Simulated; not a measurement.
# CSOH2, BLYP: a self-consistent calculation at fixed positions

Program: an electronic-structure code (development build), plane waves with its own PAW datasets. The system is an isolated atom, molecule or cluster in a periodic box.

## Input

Lengths are in Å, energies in eV and positions fractional. Keys for the starting density, mixing and convergence are left out.

```yaml
crystal:
  lattice:
    - [11.117114, 0.0, 0.0]
    - [0.0, 11.46765, 0.0]
    - [0.0, 0.0, 11.460812]
  atoms:
    - { symbol: C, position: [0.532615932, 0.519417472, 0.507464273] }
    - { symbol: S, position: [0.584168472, 0.596879337, 0.40336119] }
    - { symbol: O, position: [0.471898666, 0.403120663, 0.503716221] }
    - { symbol: H, position: [0.562234038, 0.549270792, 0.59663881] }
    - { symbol: H, position: [0.415831528, 0.407315546, 0.547726405] }
kpoints:
  mp_grid: { grid: [1, 1, 1], shift: [0.0, 0.0, 0.0] }
magnetization:
  spin_polarized: false
scf:
  occupations: { method: gaussian, width: 0.1714 }
  lower_state_search: "off"
hamiltonian:
  pseudopotentials: { kind: paw }
  xc: blyp
basis:
  ecutwfc: 420
```

## Result

- Free energy: -1756.9016 eV per cell, -351.3803 eV per atom (its zero depends on the PAW datasets)
- Energy extrapolated to zero smearing: -1756.9016 eV per cell
- Valence electrons: 18
- k-points at the start of the run: 1
- Spin: not polarised

Electrons near each atom are the smooth valence density's integral over a sphere (radii in Å: C 1.06, S 1.32, O 0.95, H 0.66). The spheres may overlap, only waves up to 11 Å⁻¹ are summed, and the values aren't ionic charges.

| Atom | Electrons |
|---|---|
| C 1 | 4.31 |
| S 2 | 5.63 |
| O 3 | 6.01 |
| H 4 | 0.83 |
| H 5 | 1.60 |

Long-wave Fourier components of the smooth valence density, as its integral over the cell times exp(-iG·r), in electrons:

| h k l | d, Å | Re | Im |
|---|---|---|---|
| 0 1 0 | 11.468 | -14.9 | 0.08 |
| 0 0 1 | 11.461 | -16.0 | -2.26 |
| 1 0 0 | 11.117 | -16.1 | 2.56 |
| 0 1 1 | 8.106 | 15.1 | 2.23 |
| 0 1 -1 | 8.106 | 11.6 | -1.06 |
| 1 1 0 | 7.982 | 10.9 | -1.71 |
| 1 -1 0 | 7.982 | 15.9 | -2.50 |
| 1 0 1 | 7.980 | 15.9 | -0.13 |
| 1 0 -1 | 7.980 | 13.1 | -3.62 |
| 1 1 1 | 6.550 | -12.4 | 0.07 |
| 1 1 -1 | 6.550 | -7.44 | 1.17 |
| 1 -1 1 | 6.550 | -13.9 | 0.54 |
| 1 -1 -1 | 6.550 | -14.6 | 4.46 |
| 0 2 0 | 5.734 | 7.73 | 0.19 |

This state isn't known to be the ground state.
